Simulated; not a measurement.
# Pd3Se8P2, a composed functional: a self-consistent calculation at fixed positions

Program: an electronic-structure code (development build), plane waves with its own PAW datasets. The cell is a known structure type with other elements put in, at an estimated volume. It was generated, and needn't be a real material.

## Input

Lengths are in Å, energies in eV and positions fractional. Keys for the starting density, mixing and convergence are left out.

```yaml
crystal:
  lattice:
    - [7.22848, 0.0, 0.0]
    - [-3.61424, 6.260047, 0.0]
    - [0.0, 0.0, 7.654617]
  atoms:
    - { symbol: Pd, position: [0.5, 0.0, 0.0] }
    - { symbol: Pd, position: [0.0, 0.5, 0.0] }
    - { symbol: Pd, position: [0.5, 0.5, 0.0] }
    - { symbol: Se, position: [0.174, 0.826, 0.177] }
    - { symbol: Se, position: [0.174, 0.348, 0.177] }
    - { symbol: Se, position: [0.652, 0.826, 0.177] }
    - { symbol: Se, position: [0.826, 0.174, 0.823] }
    - { symbol: Se, position: [0.348, 0.174, 0.823] }
    - { symbol: Se, position: [0.826, 0.652, 0.823] }
    - { symbol: P, position: [0.3333, 0.6667, 0.3] }
    - { symbol: P, position: [0.6667, 0.3333, 0.7] }
    - { symbol: Se, position: [0.3333, 0.6667, 0.58] }
    - { symbol: Se, position: [0.6667, 0.3333, 0.42] }
kpoints:
  mp_grid: { grid: [3, 3, 3], shift: [0.0, 0.0, 0.5] }
magnetization:
  spin_polarized: false
scf:
  occupations: { method: fermi_dirac }
  lower_state_search: "off"
hamiltonian:
  pseudopotentials: { kind: paw }
  xc: { exchange: { pbe: 0.67, rpbe: 0.33 }, correlation: lyp }
total_charge: 1
basis:
  ecutwfc: 420
```

## Result

- Free energy: -66209.4651 eV per cell, -5093.0358 eV per atom (its zero depends on the PAW datasets)
- Energy extrapolated to zero smearing: -66209.3656 eV per cell
- Valence electrons: 191
- k-points at the start of the run: 10
- Spin: not polarised

Electrons near each atom are the smooth valence density's integral over a sphere (radii in Å: Pd 1.40, Se 1.40, P 1.39). The spheres may overlap, only waves up to 11 Å⁻¹ are summed, and the values aren't ionic charges.

| Atom | Electrons |
|---|---|
| Pd 1 | 17.42 |
| Pd 2 | 17.42 |
| Pd 3 | 17.42 |
| Se 4 | 15.17 |
| Se 5 | 15.17 |
| Se 6 | 15.17 |
| Se 7 | 15.17 |
| Se 8 | 15.17 |
| Se 9 | 15.17 |
| P 10 | 5.19 |
| P 11 | 5.19 |
| Se 12 | 14.96 |
| Se 13 | 14.96 |

Long-wave Fourier components of the smooth valence density, as its integral over the cell times exp(-iG·r), in electrons:

| h k l | d, Å | Re | Im |
|---|---|---|---|
| 0 0 1 | 7.655 | 60.6 | 0.00 |
| 1 -1 0 | 6.260 | -24.6 | 0.00 |
| 1 0 0 | 6.260 | -24.6 | 0.00 |
| 0 1 0 | 6.260 | -24.6 | 0.00 |
| 1 -1 1 | 4.846 | 19.0 | 0.00 |
| 1 -1 -1 | 4.846 | -15.4 | 0.00 |
| 1 0 1 | 4.846 | -15.4 | 0.00 |
| 1 0 -1 | 4.846 | 19.0 | 0.00 |
| 0 1 1 | 4.846 | 19.0 | 0.00 |
| 0 1 -1 | 4.846 | -15.4 | 0.00 |
| 0 0 2 | 3.827 | 5.16 | 0.00 |
| 2 -1 0 | 3.614 | -8.13 | 0.00 |
| 1 -2 0 | 3.614 | -8.13 | 0.00 |
| 1 1 0 | 3.614 | -8.13 | 0.00 |

This state isn't known to be the ground state.
